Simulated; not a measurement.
# H2Cu, a composed functional: a self-consistent calculation at fixed positions

Program: an electronic-structure code (development build), plane waves with its own PAW datasets. The cell is a known structure type with other elements put in, at an estimated volume. It was generated, and needn't be a real material.

## Input

Lengths are in Å, energies in eV and positions fractional. Keys for the starting density, mixing and convergence are left out.

```yaml
crystal:
  lattice:
    - [-1.663083, 1.663083, 2.113244]
    - [1.663083, -1.663083, 2.113244]
    - [1.663083, 1.663083, -2.113244]
  atoms:
    - { symbol: H, position: [0.75, 0.25, 0.5] }
    - { symbol: H, position: [0.25, 0.75, 0.5] }
    - { symbol: Cu, position: [0.0, 0.0, 0.0] }
kpoints:
  mp_grid: { grid: [7, 7, 8], shift: [0.0, 0.0, 0.5] }
magnetization:
  spin_polarized: false
scf:
  occupations: { method: fermi_dirac, width: 0.0643 }
  lower_state_search: "off"
hamiltonian:
  pseudopotentials: { kind: paw }
  xc: { exchange: { slater: 0.76, b88: 0.24 }, correlation: vwn5 }
basis:
  ecutwfc: 420
```

## Result

- Free energy: -6612.6188 eV per cell, -2204.2063 eV per atom (its zero depends on the PAW datasets)
- Energy extrapolated to zero smearing: -6612.6157 eV per cell
- Valence electrons: 21
- k-points at the start of the run: 112
- Spin: not polarised

Electrons near each atom are the smooth valence density's integral over a sphere (radii in Å: H 0.66, Cu 1.40). The spheres may overlap, only waves up to 11 Å⁻¹ are summed, and the values aren't ionic charges.

| Atom | Electrons |
|---|---|
| H 1 | 0.57 |
| H 2 | 0.57 |
| Cu 3 | 18.40 |

Long-wave Fourier components of the smooth valence density, as its integral over the cell times exp(-iG·r), in electrons:

| h k l | d, Å | Re | Im |
|---|---|---|---|
| 0 1 0 | 2.614 | 13.6 | 0.00 |
| 0 1 -1 | 2.614 | 13.6 | 0.00 |
| 1 0 0 | 2.614 | 13.6 | 0.00 |
| 1 0 -1 | 2.614 | 13.6 | 0.00 |
| 0 0 1 | 2.352 | 11.8 | 0.00 |
| 1 -1 0 | 2.352 | 11.8 | 0.00 |
| 1 1 -1 | 2.113 | 11.0 | 0.00 |
| 1 -1 1 | 1.663 | 10.2 | 0.00 |
| 1 -1 -1 | 1.663 | 10.2 | 0.00 |
| 0 2 -1 | 1.572 | 9.59 | 0.00 |
| 1 1 0 | 1.572 | 9.59 | 0.00 |
| 1 1 -2 | 1.572 | 9.59 | 0.00 |
| 2 0 -1 | 1.572 | 9.59 | 0.00 |
| 0 1 1 | 1.403 | 7.95 | 0.00 |

This state isn't known to be the ground state.
